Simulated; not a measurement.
# Ge2Lu2Au2, r2SCAN: a self-consistent calculation at fixed positions

Program: an electronic-structure code (development build), plane waves with its own PAW datasets. The cell matches entry 1510166 of the Crystallography Open Database, at 0.981 times its volume per atom.

## Input

Lengths are in Å, energies in eV and positions fractional. Keys for the starting density, mixing and convergence are left out.

```yaml
crystal:
  lattice:
    - [4.349103, 0.0, 0.0]
    - [-2.174552, 3.766438, 0.0]
    - [0.0, 0.0, 7.067653]
  atoms:
    - { symbol: Ge, position: [0.3333, 0.6667, 0.2886] }
    - { symbol: Ge, position: [0.6666, 0.3333, 0.7886] }
    - { symbol: Lu, position: [0.0, 0.0, 0.9941] }
    - { symbol: Lu, position: [0.0, 0.0, 0.4941] }
    - { symbol: Au, position: [0.3333, 0.6667, 0.7] }
    - { symbol: Au, position: [0.6666, 0.3333, 0.2] }
kpoints:
  mp_grid: { grid: [5, 5, 3], shift: [0.0, 0.0, 0.0] }
magnetization:
  spin_polarized: false
scf:
  occupations: { method: cold, width: 0.0335 }
  lower_state_search: "off"
hamiltonian:
  pseudopotentials: { kind: paw }
  xc: r2scan
basis:
  ecutwfc: 500
```

## Result

- Free energy: -64425.1386 eV per cell, -10737.5231 eV per atom (its zero depends on the PAW datasets)
- Energy extrapolated to zero smearing: -64425.1383 eV per cell
- Valence electrons: 116
- k-points at the start of the run: 24
- Spin: not polarised

Electrons near each atom are the smooth valence density's integral over a sphere (radii in Å: Ge 1.40, Lu 1.40, Au 1.40). The spheres may overlap, only waves up to 11 Å⁻¹ are summed, and the values aren't ionic charges.

| Atom | Electrons |
|---|---|
| Ge 1 | 13.21 |
| Ge 2 | 13.21 |
| Lu 3 | 22.87 |
| Lu 4 | 22.87 |
| Au 5 | 18.11 |
| Au 6 | 18.11 |

Long-wave Fourier components of the smooth valence density, as its integral over the cell times exp(-iG·r), in electrons:

| h k l | d, Å | Re | Im |
|---|---|---|---|
| 0 1 0 | 3.766 | 13.7 | 0.00 |
| 1 0 0 | 3.766 | 13.7 | -0.01 |
| 1 -1 0 | 3.766 | 13.7 | -0.01 |
| 0 0 2 | 3.534 | -2.89 | -2.98 |
| 0 1 1 | 3.324 | -3.76 | -11.2 |
| 0 1 -1 | 3.324 | 3.76 | -11.2 |
| 1 0 1 | 3.324 | 3.75 | 11.2 |
| 1 0 -1 | 3.324 | -3.76 | 11.2 |
| 1 -1 1 | 3.324 | -3.75 | -11.2 |
| 1 -1 -1 | 3.324 | 3.76 | -11.2 |
| 0 1 2 | 2.577 | 46.9 | 4.04 |
| 0 1 -2 | 2.577 | 46.9 | -4.04 |
| 1 0 2 | 2.577 | 46.9 | 4.05 |
| 1 0 -2 | 2.577 | 46.9 | -4.04 |

This state isn't known to be the ground state.
